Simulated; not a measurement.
# Lu2Bi4O8Br2, r2SCAN: a self-consistent calculation at fixed positions

Program: an electronic-structure code (development build), plane waves with its own PAW datasets. The cell is a slab in vacuum. It was generated, and needn't be a real material.

## Input

Lengths are in Å, energies in eV and positions fractional. Keys for the starting density, mixing and convergence are left out.

```yaml
crystal:
  lattice:
    - [3.803228, 0.0, 0.0]
    - [-0.019777, -3.859114, 0.0]
    - [0.0, 0.0, 34.09029527]
  atoms:
    - { symbol: Lu, position: [0.942434, 0.083841, 0.24933782] }
    - { symbol: Lu, position: [0.059052, 0.07454, 0.5129499] }
    - { symbol: Bi, position: [0.529111, 0.436154, 0.44753183] }
    - { symbol: Bi, position: [0.559196, 0.549595, 0.71441178] }
    - { symbol: Bi, position: [0.447597, 0.456618, 0.32691934] }
    - { symbol: Bi, position: [0.508005, 0.466497, 0.58940719] }
    - { symbol: O, position: [0.017641, 0.497123, 0.47843948] }
    - { symbol: O, position: [0.101253, 0.516493, 0.75066218] }
    - { symbol: O, position: [0.51337, 0.027938, 0.47681824] }
    - { symbol: O, position: [0.409531, 0.081892, 0.74857175] }
    - { symbol: O, position: [0.03641, 0.536473, 0.29806854] }
    - { symbol: O, position: [0.009813, 0.532722, 0.55547239] }
    - { symbol: O, position: [0.453725, 0.984782, 0.30213721] }
    - { symbol: O, position: [0.461446, 0.974971, 0.55621014] }
    - { symbol: Br, position: [0.00171, 0.023243, 0.38280237] }
    - { symbol: Br, position: [0.002118, 0.045484, 0.64814705] }
kpoints:
  mp_grid: { grid: [5, 5, 1], shift: [0.0, 0.5, 0.0] }
magnetization:
  spin_polarized: false
scf:
  occupations: { method: fermi_dirac }
  lower_state_search: "off"
hamiltonian:
  pseudopotentials: { kind: paw }
  xc: r2scan
efield:
  axis: 3
  dipole_correction: true
  amplitude: 0.155
basis:
  ecutwfc: 500
```

## Result

- Free energy: -89264.9482 eV per cell, -5579.0593 eV per atom (its zero depends on the PAW datasets)
- Energy extrapolated to zero smearing: -89264.8858 eV per cell
- Valence electrons: 172
- k-points at the start of the run: 13
- Spin: not polarised

Electrons near each atom are the smooth valence density's integral over a sphere (radii in Å: Lu 1.40, Bi 1.40, O 0.95, Br 1.40). The spheres may overlap, only waves up to 11 Å⁻¹ are summed, and the values aren't ionic charges.

| Atom | Electrons |
|---|---|
| Lu 1 | 22.52 |
| Lu 2 | 23.23 |
| Bi 3 | 13.12 |
| Bi 4 | 12.65 |
| Bi 5 | 13.23 |
| Bi 6 | 12.72 |
| O 7 | 5.84 |
| O 8 | 5.42 |
| O 9 | 5.92 |
| O 10 | 5.40 |
| O 11 | 5.81 |
| O 12 | 5.72 |
| O 13 | 5.76 |
| O 14 | 5.74 |
| Br 15 | 6.15 |
| Br 16 | 6.11 |

Long-wave Fourier components of the smooth valence density, as its integral over the cell times exp(-iG·r), in electrons:

| h k l | d, Å | Re | Im |
|---|---|---|---|
| 0 0 1 | 34.090 | -97.8 | -14.5 |
| 0 0 2 | 17.045 | -6.14 | 0.19 |
| 0 0 3 | 11.363 | -3.95 | 20.3 |
| 0 0 4 | 8.523 | 59.6 | -18.5 |
| 0 0 5 | 6.818 | -39.9 | 5.46 |
| 0 0 6 | 5.682 | -13.1 | 1.60 |
| 0 0 7 | 4.870 | 9.83 | -8.38 |
| 0 0 8 | 4.261 | 16.9 | 14.7 |
| 0 1 0 | 3.859 | 4.50 | -25.1 |
| 0 1 1 | 3.835 | -10.9 | -3.78 |
| 0 1 -1 | 3.835 | 11.0 | 32.5 |
| 1 0 0 | 3.803 | 6.92 | -7.65 |
| 0 0 9 | 3.788 | -5.01 | -5.92 |
| 1 0 1 | 3.780 | 5.06 | -10.6 |

This state isn't known to be the ground state.
